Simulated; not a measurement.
# Os2P4, r2SCAN with spin-orbit coupling: a self-consistent calculation at fixed positions

Program: an electronic-structure code (development build), plane waves with its own PAW datasets. The cell matches entry 4340965 of the Crystallography Open Database, at 1.022 times its volume per atom.

## Input

Lengths are in Å, energies in eV and positions fractional. Keys for the starting density, mixing and convergence are left out.

```yaml
crystal:
  lattice:
    - [5.122034, 0.0, 0.0]
    - [0.0, 5.917293, 0.0]
    - [0.0, 0.0, 2.925653]
  atoms:
    - { symbol: Os, position: [0.0, 0.0, 0.0] }
    - { symbol: Os, position: [0.5, 0.5, 0.5] }
    - { symbol: P, position: [0.1614, 0.3725, 0.0] }
    - { symbol: P, position: [0.8386, 0.6275, 0.0] }
    - { symbol: P, position: [0.6614, 0.1275, 0.5] }
    - { symbol: P, position: [0.3386, 0.8725, 0.5] }
kpoints:
  mp_grid: { grid: [4, 3, 6], shift: [0.5, 0.5, 0.5] }
magnetization:
  noncollinear: true
  spin_orbit: true
scf:
  occupations: { method: fermi_dirac }
hamiltonian:
  pseudopotentials: { kind: paw_fr }
  xc: r2scan
basis:
  ecutwfc: 500
```

## Result

- Free energy: -25785.1778 eV per cell, -4297.5296 eV per atom (its zero depends on the PAW datasets)
- Energy extrapolated to zero smearing: -25785.1774 eV per cell
- Valence electrons: 52
- k-points at the start of the run: 12
- Spin: spinor wavefunctions, with every site's spin moment under 0.01 μB

Electrons near each atom are the smooth valence density's integral over a sphere (radii in Å: Os 1.40, P 1.39). The spheres may overlap, only waves up to 11 Å⁻¹ are summed, and the values aren't ionic charges.

| Atom | Electrons |
|---|---|
| Os 1 | 15.34 |
| Os 2 | 15.34 |
| P 3 | 5.04 |
| P 4 | 5.04 |
| P 5 | 5.04 |
| P 6 | 5.04 |

Long-wave Fourier components of the smooth valence density, as its integral over the cell times exp(-iG·r), in electrons:

| h k l | d, Å | Re | Im |
|---|---|---|---|
| 1 1 0 | 3.873 | 18.6 | 0.00 |
| 1 -1 0 | 3.873 | 18.6 | 0.00 |
| 0 2 0 | 2.959 | 17.6 | 0.00 |
| 0 1 1 | 2.623 | 12.2 | 0.00 |
| 0 1 -1 | 2.623 | 12.2 | 0.00 |
| 1 2 0 | 2.562 | 3.71 | 0.00 |
| 1 -2 0 | 2.562 | -3.71 | 0.00 |
| 2 0 0 | 2.561 | 13.0 | 0.00 |
| 1 0 1 | 2.540 | 17.6 | 0.00 |
| 1 0 -1 | 2.540 | 17.6 | 0.00 |
| 2 1 0 | 2.350 | -2.19 | 0.00 |
| 2 -1 0 | 2.350 | 2.19 | 0.00 |
| 1 1 1 | 2.334 | -1.98 | 0.00 |
| 1 1 -1 | 2.334 | -1.98 | 0.00 |

This state isn't known to be the ground state.
